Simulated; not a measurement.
# BrNC7H4, PBE: a self-consistent calculation at fixed positions

Program: an electronic-structure code (development build), plane waves with its own PAW datasets. The cell is a slab in vacuum. It was generated, and needn't be a real material.

## Input

Lengths are in Å, energies in eV and positions fractional. Keys for the starting density, mixing and convergence are left out.

```yaml
crystal:
  lattice:
    - [4.274281, 0.0, 0.0]
    - [0.145336, -6.430917, 0.0]
    - [0.0, 0.0, 18.409651]
  atoms:
    - { symbol: Br, position: [0.991832, 0.335304, 0.284511] }
    - { symbol: "N", position: [0.188258, 0.606802, 0.047337] }
    - { symbol: C, position: [0.788264, 0.137241, 0.22076] }
    - { symbol: C, position: [0.712152, 0.943856, 0.248803] }
    - { symbol: C, position: [0.715335, 0.19777, 0.149812] }
    - { symbol: H, position: [0.772622, 0.895534, 0.303097] }
    - { symbol: H, position: [0.772033, 0.34897, 0.130329] }
    - { symbol: C, position: [0.549591, 0.810075, 0.205636] }
    - { symbol: C, position: [0.551133, 0.061393, 0.106317] }
    - { symbol: H, position: [0.483656, 0.649613, 0.225322] }
    - { symbol: H, position: [0.482728, 0.105106, 0.049058] }
    - { symbol: C, position: [0.482939, 0.862817, 0.131066] }
    - { symbol: C, position: [0.315891, 0.721531, 0.084412] }
kpoints:
  mp_grid: { grid: [4, 3, 1], shift: [0.0, 0.5, 0.0] }
magnetization:
  spin_polarized: false
scf:
  occupations: { method: fermi_dirac }
  lower_state_search: "off"
hamiltonian:
  pseudopotentials: { kind: paw }
  xc: pbe
basis:
  ecutwfc: 420
```

## Result

- Free energy: -4985.7688 eV per cell, -383.5207 eV per atom (its zero depends on the PAW datasets)
- Energy extrapolated to zero smearing: -4985.7688 eV per cell
- Valence electrons: 44
- k-points at the start of the run: 7
- Spin: not polarised

Electrons near each atom are the smooth valence density's integral over a sphere (radii in Å: Br 1.40, N 1.02, C 1.06, H 0.66). The spheres may overlap, only waves up to 11 Å⁻¹ are summed, and the values aren't ionic charges.

| Atom | Electrons |
|---|---|
| Br 1 | 6.15 |
| N 2 | 5.26 |
| C 3 | 4.47 |
| C 4 | 4.75 |
| C 5 | 4.72 |
| H 6 | 0.88 |
| H 7 | 0.89 |
| C 8 | 4.59 |
| C 9 | 4.65 |
| H 10 | 0.81 |
| H 11 | 0.82 |
| C 12 | 4.72 |
| C 13 | 4.94 |

Long-wave Fourier components of the smooth valence density, as its integral over the cell times exp(-iG·r), in electrons:

| h k l | d, Å | Re | Im |
|---|---|---|---|
| 0 0 1 | 18.410 | 18.1 | -33.1 |
| 0 0 2 | 9.205 | -11.9 | -18.8 |
| 0 1 0 | 6.431 | 6.69 | 1.14 |
| 0 0 3 | 6.137 | -5.53 | -0.07 |
| 0 1 1 | 6.071 | 0.53 | -2.22 |
| 0 1 -1 | 6.071 | 3.59 | 12.0 |
| 0 1 2 | 5.272 | -2.07 | -0.07 |
| 0 1 -2 | 5.272 | -10.5 | 11.2 |
| 0 0 4 | 4.602 | 1.86 | -5.21 |
| 0 1 3 | 4.440 | -2.89 | 2.10 |
| 0 1 -3 | 4.440 | -12.7 | -2.15 |
| 1 0 0 | 4.273 | -5.79 | 5.45 |
| 1 0 1 | 4.162 | 1.83 | 1.11 |
| 1 0 -1 | 4.162 | -14.7 | -6.63 |

This state isn't known to be the ground state.
